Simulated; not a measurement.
# CoBe, PBE: a self-consistent calculation at fixed positions

Program: an electronic-structure code (development build), plane waves with its own PAW datasets. The cell is a crystal's, with a point defect. It was generated, and needn't be a real material.

## Input

Lengths are in Å, energies in eV and positions fractional. Keys for the starting density, mixing and convergence are left out.

```yaml
crystal:
  lattice:
    - [2.662907, 0.004986, -0.008874]
    - [0.004986, 2.655335, -0.009503]
    - [-0.008874, -0.009503, 2.646479]
  atoms:
    - { symbol: Co, position: [0.987789, 0.999772, 0.000498] }
    - { symbol: Be, position: [0.442428, 0.50742, 0.484105] }
kpoints:
  mp_grid: { grid: [7, 7, 7], shift: [0.0, 0.0, 0.0] }
magnetization:
  spin_polarized: false
scf:
  occupations: { method: fermi_dirac }
  lower_state_search: "off"
hamiltonian:
  pseudopotentials: { kind: paw }
  xc: pbe
basis:
  ecutwfc: 420
```

## Result

- Free energy: -5219.4396 eV per cell, -2609.7198 eV per atom (its zero depends on the PAW datasets)
- Energy extrapolated to zero smearing: -5219.4037 eV per cell
- Valence electrons: 19
- k-points at the start of the run: 172
- Spin: not polarised

Electrons near each atom are the smooth valence density's integral over a sphere (radii in Å: Co 1.39, Be 1.31). The spheres may overlap, only waves up to 11 Å⁻¹ are summed, and the values aren't ionic charges.

| Atom | Electrons |
|---|---|
| Co 1 | 17.09 |
| Be 2 | 2.41 |

Long-wave Fourier components of the smooth valence density, as its integral over the cell times exp(-iG·r), in electrons:

| h k l | d, Å | Re | Im |
|---|---|---|---|
| 1 0 0 | 2.663 | 11.4 | 0.72 |
| 0 1 0 | 2.655 | 11.3 | 0.04 |
| 0 0 1 | 2.646 | 11.3 | -0.09 |
| 1 1 0 | 1.884 | 9.00 | 0.71 |
| 1 0 -1 | 1.883 | 9.00 | 0.73 |
| 0 1 -1 | 1.881 | 9.02 | 0.04 |
| 1 -1 0 | 1.877 | 8.96 | 0.69 |
| 1 0 1 | 1.871 | 8.94 | 0.67 |
| 0 1 1 | 1.868 | 8.95 | -0.01 |
| 1 1 -1 | 1.542 | 7.37 | 0.61 |
| 1 -1 1 | 1.531 | 7.31 | 0.56 |
| 1 -1 -1 | 1.531 | 7.31 | 0.59 |
| 1 1 1 | 1.528 | 7.29 | 0.57 |
| 2 0 0 | 1.331 | 5.87 | 0.88 |

This state isn't known to be the ground state.
